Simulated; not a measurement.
# Co2SnTa, r2SCAN: a self-consistent calculation at fixed positions

Program: an electronic-structure code (development build), plane waves with its own PAW datasets. The cell is a known structure type with other elements put in, then strained and with its atoms displaced. It was generated, and needn't be a real material.

## Input

Lengths are in Å, energies in eV and positions fractional. Keys for the starting density, mixing and convergence are left out.

```yaml
crystal:
  lattice:
    - [-0.064034, 3.105638, 3.098445]
    - [2.946364, 0.013644, 3.020767]
    - [2.96213, 3.043725, -0.002121]
  atoms:
    - { symbol: Co, position: [0.212353, 0.237241, 0.258337] }
    - { symbol: Co, position: [0.776364, 0.716367, 0.738077] }
    - { symbol: Sn, position: [0.001192, 0.977751, 0.025654] }
    - { symbol: Ta, position: [0.523606, 0.483401, 0.489018] }
kpoints:
  mp_grid: { grid: [5, 5, 5], shift: [0.5, 0.0, 0.5] }
magnetization:
  spin_polarized: false
scf:
  occupations: { method: cold, width: 0.0146 }
  lower_state_search: "off"
hamiltonian:
  pseudopotentials: { kind: paw }
  xc: r2scan
basis:
  ecutwfc: 500
```

## Result

- Free energy: -26245.7055 eV per cell, -6561.4264 eV per atom (its zero depends on the PAW datasets)
- Energy extrapolated to zero smearing: -26245.7054 eV per cell
- Valence electrons: 61
- k-points at the start of the run: 63
- Spin: not polarised

Electrons near each atom are the smooth valence density's integral over a sphere (radii in Å: Co 1.39, Sn 1.40, Ta 1.40). The spheres may overlap, only waves up to 11 Å⁻¹ are summed, and the values aren't ionic charges.

| Atom | Electrons |
|---|---|
| Co 1 | 17.14 |
| Co 2 | 17.12 |
| Sn 3 | 12.69 |
| Ta 4 | 11.35 |

Long-wave Fourier components of the smooth valence density, as its integral over the cell times exp(-iG·r), in electrons:

| h k l | d, Å | Re | Im |
|---|---|---|---|
| 1 0 0 | 3.586 | 7.09 | 1.31 |
| 0 0 1 | 3.491 | -0.34 | -2.04 |
| 1 1 1 | 3.485 | -0.42 | -0.83 |
| 0 1 0 | 3.466 | -0.31 | 0.22 |
| 1 0 1 | 3.067 | -10.5 | -3.16 |
| 1 1 0 | 3.059 | -10.1 | -3.82 |
| 0 1 1 | 2.985 | -10.3 | -2.99 |
| 2 1 1 | 2.193 | 29.3 | 3.81 |
| 1 0 -1 | 2.165 | 29.3 | 0.51 |
| 1 -1 0 | 2.156 | 29.1 | -3.99 |
| 0 1 -1 | 2.140 | 29.4 | 4.54 |
| 1 1 2 | 2.123 | 29.1 | 3.39 |
| 1 2 1 | 2.109 | 28.2 | 7.77 |
| 2 1 0 | 1.870 | -3.95 | -0.12 |

This state isn't known to be the ground state.
